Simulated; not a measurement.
# YRh3B, PBE: a self-consistent calculation at fixed positions

Program: an electronic-structure code (development build), plane waves with its own PAW datasets. The cell is strained, with displaced atoms. It was generated, and needn't be a real material.

## Input

Lengths are in Å, energies in eV and positions fractional. Keys for the starting density, mixing and convergence are left out.

```yaml
crystal:
  lattice:
    - [4.018969, -0.113966, -0.044302]
    - [-0.113966, 4.038814, 0.127899]
    - [-0.044302, 0.127899, 4.042963]
  atoms:
    - { symbol: "Y", position: [0.988815, 0.999259, 0.991301] }
    - { symbol: Rh, position: [0.038964, 0.514965, 0.476701] }
    - { symbol: Rh, position: [0.505454, 0.022192, 0.468307] }
    - { symbol: Rh, position: [0.506569, 0.498547, 0.003811] }
    - { symbol: B, position: [0.481067, 0.498755, 0.50584] }
kpoints:
  mp_grid: { grid: [5, 5, 5], shift: [0.5, 0.5, 0.5] }
magnetization:
  spin_polarized: false
scf:
  occupations: { method: fermi_dirac }
  lower_state_search: "off"
hamiltonian:
  pseudopotentials: { kind: paw }
  xc: pbe
basis:
  ecutwfc: 420
```

## Result

- Free energy: -23215.5441 eV per cell, -4643.1088 eV per atom (its zero depends on the PAW datasets)
- Energy extrapolated to zero smearing: -23215.4973 eV per cell
- Valence electrons: 65
- k-points at the start of the run: 63
- Spin: not polarised

Electrons near each atom are the smooth valence density's integral over a sphere (radii in Å: Y 1.40, Rh 1.40, B 1.15). The spheres may overlap, only waves up to 11 Å⁻¹ are summed, and the values aren't ionic charges.

| Atom | Electrons |
|---|---|
| Y 1 | 9.24 |
| Rh 2 | 16.89 |
| Rh 3 | 16.80 |
| Rh 4 | 16.79 |
| B 5 | 4.13 |

Long-wave Fourier components of the smooth valence density, as its integral over the cell times exp(-iG·r), in electrons:

| h k l | d, Å | Re | Im |
|---|---|---|---|
| 0 0 1 | 4.036 | -7.53 | -4.35 |
| 0 1 0 | 4.028 | -7.97 | -0.70 |
| 1 0 0 | 4.014 | -8.27 | -1.94 |
| 0 1 1 | 2.944 | -4.05 | 0.35 |
| 1 -1 0 | 2.925 | -3.90 | 0.46 |
| 1 0 -1 | 2.874 | -3.54 | 2.08 |
| 1 0 1 | 2.819 | -4.13 | 4.08 |
| 1 1 0 | 2.767 | -3.31 | 5.31 |
| 0 1 -1 | 2.766 | -3.73 | 0.46 |
| 1 -1 -1 | 2.438 | 28.8 | -3.73 |
| 1 1 1 | 2.314 | 27.1 | -1.50 |
| 1 -1 1 | 2.305 | 26.8 | 2.13 |
| 1 1 -1 | 2.252 | 24.9 | -6.74 |
| 0 0 2 | 2.018 | 22.8 | 4.48 |

This state isn't known to be the ground state.
